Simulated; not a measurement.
# Sc3Ag7Ga4, RPBE: a self-consistent calculation at fixed positions

Program: an electronic-structure code (development build), plane waves with its own PAW datasets. The cell is a stack of two films. It was generated, and needn't be a real material.

## Input

Lengths are in Å, energies in eV and positions fractional. Keys for the starting density, mixing and convergence are left out.

```yaml
crystal:
  lattice:
    - [3.260408, 0.085345, -0.060564]
    - [-0.085345, -3.365354, -0.028565]
    - [-0.43565, 0.205477, 23.953558]
  atoms:
    - { symbol: Sc, position: [0.701313, 0.234956, 0.120341] }
    - { symbol: Sc, position: [0.728504, 0.223469, 0.279767] }
    - { symbol: Sc, position: [0.705429, 0.218074, 0.438426] }
    - { symbol: Ag, position: [0.204021, 0.737827, 0.043007] }
    - { symbol: Ag, position: [0.201575, 0.743479, 0.199157] }
    - { symbol: Ag, position: [0.201839, 0.724236, 0.359393] }
    - { symbol: Ga, position: [0.571258, 0.414063, 0.52917] }
    - { symbol: Ga, position: [0.574994, 0.368656, 0.649679] }
    - { symbol: Ga, position: [0.590075, 0.380748, 0.76861] }
    - { symbol: Ga, position: [0.589999, 0.393621, 0.890137] }
    - { symbol: Ag, position: [0.087812, 0.897384, 0.589846] }
    - { symbol: Ag, position: [0.072429, 0.894195, 0.708998] }
    - { symbol: Ag, position: [0.082756, 0.908358, 0.830077] }
    - { symbol: Ag, position: [0.053697, 0.915726, 0.948899] }
kpoints:
  mp_grid: { grid: [6, 5, 1], shift: [0.5, 0.5, 0.5] }
magnetization:
  spin_polarized: false
scf:
  occupations: { method: gaussian, width: 0.0828 }
  lower_state_search: "off"
hamiltonian:
  pseudopotentials: { kind: paw }
  xc: rpbe
basis:
  ecutwfc: 420
```

## Result

- Free energy: -74763.0541 eV per cell, -5340.2182 eV per atom (its zero depends on the PAW datasets)
- Energy extrapolated to zero smearing: -74763.0371 eV per cell
- Valence electrons: 218
- k-points at the start of the run: 15
- Spin: not polarised

Electrons near each atom are the smooth valence density's integral over a sphere (radii in Å: Sc 1.40, Ag 1.40, Ga 1.40). The spheres may overlap, only waves up to 11 Å⁻¹ are summed, and the values aren't ionic charges.

| Atom | Electrons |
|---|---|
| Sc 1 | 9.43 |
| Sc 2 | 9.40 |
| Sc 3 | 9.55 |
| Ag 4 | 18.16 |
| Ag 5 | 18.13 |
| Ag 6 | 18.13 |
| Ga 7 | 12.13 |
| Ga 8 | 12.11 |
| Ga 9 | 12.08 |
| Ga 10 | 12.05 |
| Ag 11 | 18.21 |
| Ag 12 | 18.27 |
| Ag 13 | 18.24 |
| Ag 14 | 18.21 |

Long-wave Fourier components of the smooth valence density, as its integral over the cell times exp(-iG·r), in electrons:

| h k l | d, Å | Re | Im |
|---|---|---|---|
| 0 0 1 | 23.938 | 5.36 | 24.8 |
| 0 0 2 | 11.969 | -9.44 | -2.06 |
| 0 0 3 | 7.979 | 6.47 | 8.51 |
| 0 0 4 | 5.985 | -10.7 | -2.89 |
| 0 0 5 | 4.788 | 11.1 | 8.27 |
| 0 0 6 | 3.990 | -2.98 | -21.7 |
| 0 0 7 | 3.420 | -10.7 | -2.89 |
| 0 1 0 | 3.361 | 14.7 | 26.7 |
| 0 1 -1 | 3.337 | 0.36 | 4.34 |
| 0 1 1 | 3.320 | 18.1 | 27.6 |
| 1 0 0 | 3.256 | 21.6 | -24.3 |
| 0 1 -2 | 3.252 | -3.98 | -1.46 |
| 1 0 -1 | 3.242 | 21.9 | -18.2 |
| 0 1 2 | 3.221 | 0.53 | 0.70 |

This state isn't known to be the ground state.
